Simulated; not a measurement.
# Cl6Cs2Pt, a composed functional: a self-consistent calculation at fixed positions

Program: an electronic-structure code (development build), plane waves with its own PAW datasets. The cell is a known structure type with other elements put in, at an estimated volume. It was generated, and needn't be a real material.

## Input

Lengths are in Å, energies in eV and positions fractional. Keys for the starting density, mixing and convergence are left out.

```yaml
crystal:
  lattice:
    - [0.0, 5.041762, 5.041762]
    - [5.041762, 0.0, 5.041762]
    - [5.041762, 5.041762, 0.0]
  atoms:
    - { symbol: Cl, position: [0.7647, 0.2353, 0.2353] }
    - { symbol: Cl, position: [0.2353, 0.7647, 0.2353] }
    - { symbol: Cl, position: [0.2353, 0.7647, 0.7647] }
    - { symbol: Cl, position: [0.7647, 0.2353, 0.7647] }
    - { symbol: Cl, position: [0.2353, 0.2353, 0.7647] }
    - { symbol: Cl, position: [0.7647, 0.7647, 0.2353] }
    - { symbol: Cs, position: [0.25, 0.25, 0.25] }
    - { symbol: Cs, position: [0.75, 0.75, 0.75] }
    - { symbol: Pt, position: [0.0, 0.0, 0.0] }
kpoints:
  mp_grid: { grid: [3, 3, 3], shift: [0.0, 0.0, 0.0] }
magnetization:
  spin_polarized: false
scf:
  occupations: { method: gaussian, width: 0.1774 }
  lower_state_search: "off"
hamiltonian:
  pseudopotentials: { kind: paw }
  xc: { exchange: r2scan, correlation: pbesol }
basis:
  ecutwfc: 500
```

## Result

- Free energy: -30475.4690 eV per cell, -3386.1632 eV per atom (its zero depends on the PAW datasets)
- Energy extrapolated to zero smearing: -30475.4690 eV per cell
- Valence electrons: 78
- k-points at the start of the run: 4
- Spin: not polarised

Electrons near each atom are the smooth valence density's integral over a sphere (radii in Å: Cl 1.28, Cs 1.40, Pt 1.40). The spheres may overlap, only waves up to 11 Å⁻¹ are summed, and the values aren't ionic charges.

| Atom | Electrons |
|---|---|
| Cl 1 | 6.24 |
| Cl 2 | 6.24 |
| Cl 3 | 6.24 |
| Cl 4 | 6.24 |
| Cl 5 | 6.24 |
| Cl 6 | 6.24 |
| Cs 7 | 6.70 |
| Cs 8 | 6.70 |
| Pt 9 | 16.95 |

Long-wave Fourier components of the smooth valence density, as its integral over the cell times exp(-iG·r), in electrons:

| h k l | d, Å | Re | Im |
|---|---|---|---|
| 0 0 1 | 5.822 | 18.6 | 0.00 |
| 0 1 0 | 5.822 | 18.6 | 0.00 |
| 1 0 0 | 5.822 | 18.6 | 0.00 |
| 1 1 1 | 5.822 | 18.6 | 0.00 |
| 0 1 1 | 5.042 | 14.0 | 0.00 |
| 1 0 1 | 5.042 | 14.0 | 0.00 |
| 1 1 0 | 5.042 | 14.0 | 0.00 |
| 0 1 -1 | 3.565 | 11.8 | 0.00 |
| 1 0 -1 | 3.565 | 11.8 | 0.00 |
| 1 1 2 | 3.565 | 11.8 | 0.00 |
| 1 2 1 | 3.565 | 11.8 | 0.00 |
| 1 -1 0 | 3.565 | 11.8 | 0.00 |
| 2 1 1 | 3.565 | 11.8 | 0.00 |
| 0 1 2 | 3.040 | 10.2 | 0.00 |

This state isn't known to be the ground state.
